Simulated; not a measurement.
# Pd8Ga4, PBE: a self-consistent calculation at fixed positions

Program: an electronic-structure code (development build), plane waves with its own PAW datasets. The cell is disordered. It was generated, and needn't be a real material.

## Input

Lengths are in Å, energies in eV and positions fractional. Keys for the starting density, mixing and convergence are left out.

```yaml
crystal:
  lattice:
    - [4.936304, -0.125084, 0.031353]
    - [-0.089216, 5.76446, 0.259691]
    - [-0.352945, 0.444885, 6.607184]
  atoms:
    - { symbol: Pd, position: [0.684968, 0.96599, 0.059995] }
    - { symbol: Pd, position: [0.750307, 0.655774, 0.816037] }
    - { symbol: Pd, position: [0.044747, 0.781308, 0.322144] }
    - { symbol: Pd, position: [0.43703, 0.577943, 0.18082] }
    - { symbol: Pd, position: [0.991322, 0.341136, 0.064352] }
    - { symbol: Pd, position: [0.175097, 0.942173, 0.95638] }
    - { symbol: Pd, position: [0.239922, 0.647529, 0.699088] }
    - { symbol: Pd, position: [0.133543, 0.344062, 0.445606] }
    - { symbol: Ga, position: [0.595492, 0.797025, 0.462957] }
    - { symbol: Ga, position: [0.668968, 0.202586, 0.348804] }
    - { symbol: Ga, position: [0.443073, 0.317132, 0.918391] }
    - { symbol: Ga, position: [0.445769, 0.079169, 0.65568] }
kpoints:
  mp_grid: { grid: [4, 3, 3], shift: [0.5, 0.5, 0.0] }
magnetization:
  spin_polarized: false
scf:
  occupations: { method: fermi_dirac }
  lower_state_search: "off"
hamiltonian:
  pseudopotentials: { kind: paw }
  xc: pbe
basis:
  ecutwfc: 420
```

## Result

- Free energy: -70914.7912 eV per cell, -5909.5659 eV per atom (its zero depends on the PAW datasets)
- Energy extrapolated to zero smearing: -70914.6797 eV per cell
- Valence electrons: 196
- k-points at the start of the run: 18
- Spin: not polarised

Electrons near each atom are the smooth valence density's integral over a sphere (radii in Å: Pd 1.40, Ga 1.40). The spheres may overlap, only waves up to 11 Å⁻¹ are summed, and the values aren't ionic charges.

| Atom | Electrons |
|---|---|
| Pd 1 | 17.68 |
| Pd 2 | 17.52 |
| Pd 3 | 17.43 |
| Pd 4 | 17.60 |
| Pd 5 | 17.46 |
| Pd 6 | 17.57 |
| Pd 7 | 17.58 |
| Pd 8 | 17.43 |
| Ga 9 | 12.53 |
| Ga 10 | 12.36 |
| Ga 11 | 12.62 |
| Ga 12 | 12.44 |

Long-wave Fourier components of the smooth valence density, as the integral over the cell of the density times exp(-iG·r), in electrons:

| h k l | d, Å | Re | Im |
|---|---|---|---|
| 0 0 1 | 6.583 | 17.0 | -9.25 |
| 0 1 0 | 5.731 | -4.21 | 15.3 |
| 1 0 0 | 4.929 | -7.67 | -11.7 |
| 0 1 1 | 4.581 | -3.57 | -3.91 |
| 0 1 -1 | 4.103 | 14.1 | -3.85 |
| 1 0 -1 | 4.032 | -8.73 | 18.9 |
| 1 0 1 | 3.864 | 11.8 | -3.52 |
| 1 -1 0 | 3.804 | -4.93 | 13.6 |
| 1 1 0 | 3.673 | -9.37 | 12.7 |
| 1 -1 -1 | 3.459 | -10.7 | -9.27 |
| 0 0 2 | 3.291 | 10.6 | 11.4 |
| 1 1 1 | 3.261 | 19.8 | -24.5 |
| 1 1 -1 | 3.157 | 5.63 | 7.68 |
| 1 -1 1 | 3.150 | 34.7 | -6.18 |

This state isn't known to be the ground state.
